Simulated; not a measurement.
# Pd4Ru2, PBE: a self-consistent calculation at fixed positions

Program: an electronic-structure code (development build), plane waves with its own PAW datasets. The cell is a known structure type with other elements put in, at an estimated volume. It was generated, and needn't be a real material.

## Input

Lengths are in Å, energies in eV and positions fractional. Keys for the starting density, mixing and convergence are left out.

```yaml
crystal:
  lattice:
    - [0.0, 3.478309, 3.478309]
    - [3.478309, 0.0, 3.478309]
    - [3.478309, 3.478309, 0.0]
  atoms:
    - { symbol: Pd, position: [0.625, 0.625, 0.625] }
    - { symbol: Pd, position: [0.125, 0.625, 0.625] }
    - { symbol: Pd, position: [0.625, 0.625, 0.125] }
    - { symbol: Pd, position: [0.625, 0.125, 0.625] }
    - { symbol: Ru, position: [0.0, 0.0, 0.0] }
    - { symbol: Ru, position: [0.25, 0.25, 0.25] }
kpoints:
  mp_grid: { grid: [5, 5, 5], shift: [0.0, 0.0, 0.0] }
magnetization:
  spin_polarized: false
scf:
  occupations: { method: fermi_dirac, width: 0.0277 }
  lower_state_search: "off"
hamiltonian:
  pseudopotentials: { kind: paw }
  xc: pbe
basis:
  ecutwfc: 420
```

## Result

- Free energy: -39644.2389 eV per cell, -6607.3731 eV per atom (its zero depends on the PAW datasets)
- Energy extrapolated to zero smearing: -39644.2202 eV per cell
- Valence electrons: 104
- k-points at the start of the run: 10
- Spin: not polarised

Electrons near each atom are the smooth valence density's integral over a sphere (radii in Å: Pd 1.40, Ru 1.40). The spheres may overlap, only waves up to 11 Å⁻¹ are summed, and the values aren't ionic charges.

| Atom | Electrons |
|---|---|
| Pd 1 | 17.87 |
| Pd 2 | 17.87 |
| Pd 3 | 17.87 |
| Pd 4 | 17.87 |
| Ru 5 | 14.88 |
| Ru 6 | 14.88 |

Long-wave Fourier components of the smooth valence density, as its integral over the cell times exp(-iG·r), in electrons:

| h k l | d, Å | Re | Im |
|---|---|---|---|
| 1 1 1 | 4.016 | -7.83 | -7.83 |
| 0 0 1 | 4.016 | -7.83 | 7.83 |
| 0 1 0 | 4.016 | -7.83 | 7.83 |
| 1 0 0 | 4.016 | -7.83 | 7.83 |
| 1 1 2 | 2.459 | 15.5 | 0.00 |
| 1 2 1 | 2.459 | 15.5 | 0.00 |
| 1 -1 0 | 2.459 | 15.5 | 0.00 |
| 2 1 1 | 2.459 | 15.5 | 0.00 |
| 0 1 -1 | 2.459 | 15.5 | 0.00 |
| 1 0 -1 | 2.459 | 15.5 | 0.00 |
| 1 2 0 | 2.098 | 17.4 | 17.4 |
| 2 1 0 | 2.098 | 17.4 | 17.4 |
| 2 2 1 | 2.098 | 17.4 | -17.4 |
| 0 1 2 | 2.098 | 17.4 | 17.4 |

This state isn't known to be the ground state.
